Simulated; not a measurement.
# Br4Zn8N4, PBE: a self-consistent calculation at fixed positions

Program: an electronic-structure code (development build), plane waves with its own PAW datasets. The cell is strained, with displaced atoms. It was generated, and needn't be a real material.

## Input

Lengths are in Å, energies in eV and positions fractional. Keys for the starting density, mixing and convergence are left out.

```yaml
crystal:
  lattice:
    - [6.132258, -0.012116, 0.02805]
    - [-0.014897, 7.357294, -0.020739]
    - [0.027473, -0.016521, 6.007803]
  atoms:
    - { symbol: Br, position: [0.417467, 0.367854, 0.380429] }
    - { symbol: Br, position: [0.602319, 0.624101, 0.887171] }
    - { symbol: Br, position: [0.073596, 0.886159, 0.873081] }
    - { symbol: Br, position: [0.923544, 0.125608, 0.387111] }
    - { symbol: Zn, position: [0.639337, 0.690455, 0.337388] }
    - { symbol: Zn, position: [0.363442, 0.310964, 0.846259] }
    - { symbol: Zn, position: [0.871007, 0.179126, 0.833251] }
    - { symbol: Zn, position: [0.137057, 0.820877, 0.329934] }
    - { symbol: Zn, position: [0.48004, 0.95702, 0.664689] }
    - { symbol: Zn, position: [0.53789, 0.026871, 0.150924] }
    - { symbol: Zn, position: [0.008297, 0.475032, 0.149097] }
    - { symbol: Zn, position: [0.974966, 0.539913, 0.667552] }
    - { symbol: "N", position: [0.421759, 0.869759, 0.383425] }
    - { symbol: "N", position: [0.577145, 0.122837, 0.872708] }
    - { symbol: "N", position: [0.074234, 0.366749, 0.872152] }
    - { symbol: "N", position: [0.929266, 0.636543, 0.37752] }
kpoints:
  mp_grid: { grid: [3, 3, 3], shift: [0.0, 0.0, 0.0] }
magnetization:
  spin_polarized: false
scf:
  occupations: { method: tetrahedron }
  lower_state_search: "off"
hamiltonian:
  pseudopotentials: { kind: paw }
  xc: pbe
basis:
  ecutwfc: 420
```

## Result

- Free energy: -39226.0599 eV per cell, -2451.6287 eV per atom (its zero depends on the PAW datasets)
- Valence electrons: 144
- k-points at the start of the run: 14
- Spin: not polarised

Electrons near each atom are the smooth valence density's integral over a sphere (radii in Å: Br 1.40, Zn 1.40, N 1.02). The spheres may overlap, only waves up to 11 Å⁻¹ are summed, and the values aren't ionic charges.

| Atom | Electrons |
|---|---|
| Br 1 | 6.09 |
| Br 2 | 6.12 |
| Br 3 | 6.14 |
| Br 4 | 6.12 |
| Zn 5 | 11.82 |
| Zn 6 | 11.77 |
| Zn 7 | 11.90 |
| Zn 8 | 11.92 |
| Zn 9 | 11.86 |
| Zn 10 | 11.71 |
| Zn 11 | 11.72 |
| Zn 12 | 11.69 |
| N 13 | 5.06 |
| N 14 | 5.08 |
| N 15 | 5.07 |
| N 16 | 5.05 |

Long-wave Fourier components of the smooth valence density, as its integral over the cell times exp(-iG·r), in electrons:

| h k l | d, Å | Re | Im |
|---|---|---|---|
| 0 1 0 | 7.357 | 2.09 | 1.79 |
| 1 0 0 | 6.132 | 1.50 | 2.62 |
| 0 0 1 | 6.008 | 1.92 | 1.21 |
| 1 -1 0 | 4.720 | -25.5 | -0.15 |
| 1 1 0 | 4.701 | -28.1 | -0.56 |
| 0 1 -1 | 4.666 | -24.8 | -23.0 |
| 0 1 1 | 4.641 | 23.5 | -22.3 |
| 1 0 1 | 4.311 | 0.72 | 1.59 |
| 1 0 -1 | 4.272 | -0.09 | 0.11 |
| 1 -1 1 | 3.731 | -6.56 | 7.11 |
| 1 1 1 | 3.709 | -6.00 | 7.26 |
| 1 1 -1 | 3.696 | 2.17 | 9.65 |
| 1 -1 -1 | 3.692 | 5.02 | 7.73 |
| 0 2 0 | 3.679 | 7.52 | 0.18 |

This state isn't known to be the ground state.
